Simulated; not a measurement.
# I2Pt2Cl2, a composed functional: a self-consistent calculation at fixed positions

Program: an electronic-structure code (development build), plane waves with its own PAW datasets. The cell is a known structure type with other elements put in, at an estimated volume. It was generated, and needn't be a real material.

## Input

Lengths are in Å, energies in eV and positions fractional. Keys for the starting density, mixing and convergence are left out.

```yaml
crystal:
  lattice:
    - [4.203581, 0.0, 0.0]
    - [0.0, 3.643104, 0.0]
    - [0.0, 0.0, 8.355458]
  atoms:
    - { symbol: I, position: [0.0, 0.5, 0.121] }
    - { symbol: I, position: [0.5, 0.0, 0.879] }
    - { symbol: Pt, position: [0.0, 0.0, 0.97] }
    - { symbol: Pt, position: [0.5, 0.5, 0.03] }
    - { symbol: Cl, position: [0.0, 0.0, 0.345] }
    - { symbol: Cl, position: [0.5, 0.5, 0.655] }
kpoints:
  mp_grid: { grid: [4, 5, 2], shift: [0.0, 0.5, 0.0] }
magnetization:
  spin_polarized: false
scf:
  occupations: { method: methfessel_paxton, width: 0.0388 }
  lower_state_search: "off"
hamiltonian:
  pseudopotentials: { kind: paw }
  xc:
    exchange: { pbe: { weight: 1.0, kappa: 0.854, mu: 0.1125 } }
    correlation: lda
basis:
  ecutwfc: 420
```

## Result

- Free energy: -41956.3349 eV per cell, -6992.7225 eV per atom (its zero depends on the PAW datasets)
- Energy extrapolated to zero smearing: -41956.3348 eV per cell
- Valence electrons: 84
- k-points at the start of the run: 18
- Spin: not polarised

Electrons near each atom are the smooth valence density's integral over a sphere (radii in Å: I 1.40, Pt 1.40, Cl 1.28). The spheres may overlap, only waves up to 11 Å⁻¹ are summed, and the values aren't ionic charges.

| Atom | Electrons |
|---|---|
| I 1 | 16.59 |
| I 2 | 16.59 |
| Pt 3 | 18.62 |
| Pt 4 | 18.62 |
| Cl 5 | 6.27 |
| Cl 6 | 6.27 |

Long-wave Fourier components of the smooth valence density, as its integral over the cell times exp(-iG·r), in electrons:

| h k l | d, Å | Re | Im |
|---|---|---|---|
| 0 0 1 | 8.355 | 48.1 | 0.00 |
| 0 0 2 | 4.178 | 23.2 | 0.00 |
| 1 0 1 | 3.755 | 0.00 | -19.0 |
| 1 0 -1 | 3.755 | 0.00 | 19.0 |
| 0 1 1 | 3.340 | 0.00 | 12.7 |
| 0 1 -1 | 3.340 | 0.00 | -12.7 |
| 1 0 2 | 2.963 | 0.00 | -5.63 |
| 1 0 -2 | 2.963 | 0.00 | 5.63 |
| 0 0 3 | 2.785 | 11.2 | 0.00 |
| 1 1 0 | 2.753 | 7.69 | 0.00 |
| 1 -1 0 | 2.753 | 7.69 | 0.00 |
| 0 1 2 | 2.746 | 0.00 | 31.7 |
| 0 1 -2 | 2.746 | 0.00 | -31.7 |
| 1 1 1 | 2.615 | 2.73 | 0.00 |

This state isn't known to be the ground state.
